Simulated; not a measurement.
# N2Nb2BiB, PBE0: a self-consistent calculation at fixed positions

Program: an electronic-structure code (development build), plane waves with its own PAW datasets. The cell is a crystal's, with a point defect. It was generated, and needn't be a real material.

## Input

Lengths are in Å, energies in eV and positions fractional. Keys for the starting density, mixing and convergence are left out.

```yaml
crystal:
  lattice:
    - [0.016724, 3.759596, -0.001993]
    - [3.769867, 0.016724, -0.000188]
    - [1.893596, 1.891341, -5.953283]
  atoms:
    - { symbol: "N", position: [0.254489, 0.756399, 0.500104] }
    - { symbol: "N", position: [0.732314, 0.252829, 0.511643] }
    - { symbol: Nb, position: [0.33868, 0.330128, 0.313854], spin: 1.0 }
    - { symbol: Nb, position: [0.656712, 0.659116, 0.688321], spin: -1.0 }
    - { symbol: Bi, position: [0.995626, 0.005006, 0.000102] }
    - { symbol: B, position: [0.963562, 0.898004, 0.32665] }
kpoints:
  mp_grid: { grid: [5, 5, 3], shift: [0, 0, 0] }
magnetization:
  spin_polarized: true
scf:
  occupations: { method: gaussian, width: 0.064 }
hamiltonian:
  pseudopotentials: { kind: paw }
  xc: pbe0
basis:
  ecutwfc: 420
```

## Result

- Free energy: -22426.5895 eV per cell, -3737.7649 eV per atom (its zero depends on the PAW datasets)
- Energy extrapolated to zero smearing: -22426.5895 eV per cell
- Valence electrons: 54
- k-points at the start of the run: 38
- Spin: collinear
- Total spin moment of the cell: about -0.2 μB

Electrons near each atom are the smooth valence density's integral over a sphere (radii in Å: N 1.02, Nb 1.40, Bi 1.40, B 1.15). The spheres may overlap, only waves up to 11 Å⁻¹ are summed, and the values aren't ionic charges. The spin moments are the program's own, from other spheres that don't overlap.

| Atom | Electrons | Spin moment, μB |
|---|---|---|
| N 1 | 5.01 | 0.00 |
| N 2 | 4.95 | 0.00 |
| Nb 3 | 11.52 | -0.02 |
| Nb 4 | 11.47 | -0.06 |
| Bi 5 | 13.19 | 0.00 |
| B 6 | 3.33 | 0.00 |

Long-wave Fourier components of the smooth valence density, as its integral over the cell times exp(-iG·r), in electrons:

| h k l | d, Å | Re | Im |
|---|---|---|---|
| 0 0 1 | 5.952 | -6.05 | -1.82 |
| 0 1 1 | 3.594 | 0.32 | -2.33 |
| 0 1 0 | 3.594 | 2.73 | 0.46 |
| 1 0 1 | 3.586 | 0.13 | -1.61 |
| 1 0 0 | 3.584 | 1.92 | 0.54 |
| 0 0 2 | 2.976 | 4.66 | 0.82 |
| 0 1 2 | 2.733 | 17.2 | 0.46 |
| 0 1 -1 | 2.733 | 17.7 | 0.78 |
| 1 0 2 | 2.731 | 17.9 | 1.09 |
| 1 0 -1 | 2.728 | 18.9 | 1.34 |
| 1 1 1 | 2.674 | 12.8 | -0.39 |
| 1 -1 0 | 2.650 | 13.5 | -0.71 |
| 1 1 2 | 2.440 | 7.47 | -0.34 |
| 1 1 0 | 2.438 | 7.51 | 0.38 |

This state isn't known to be the ground state.
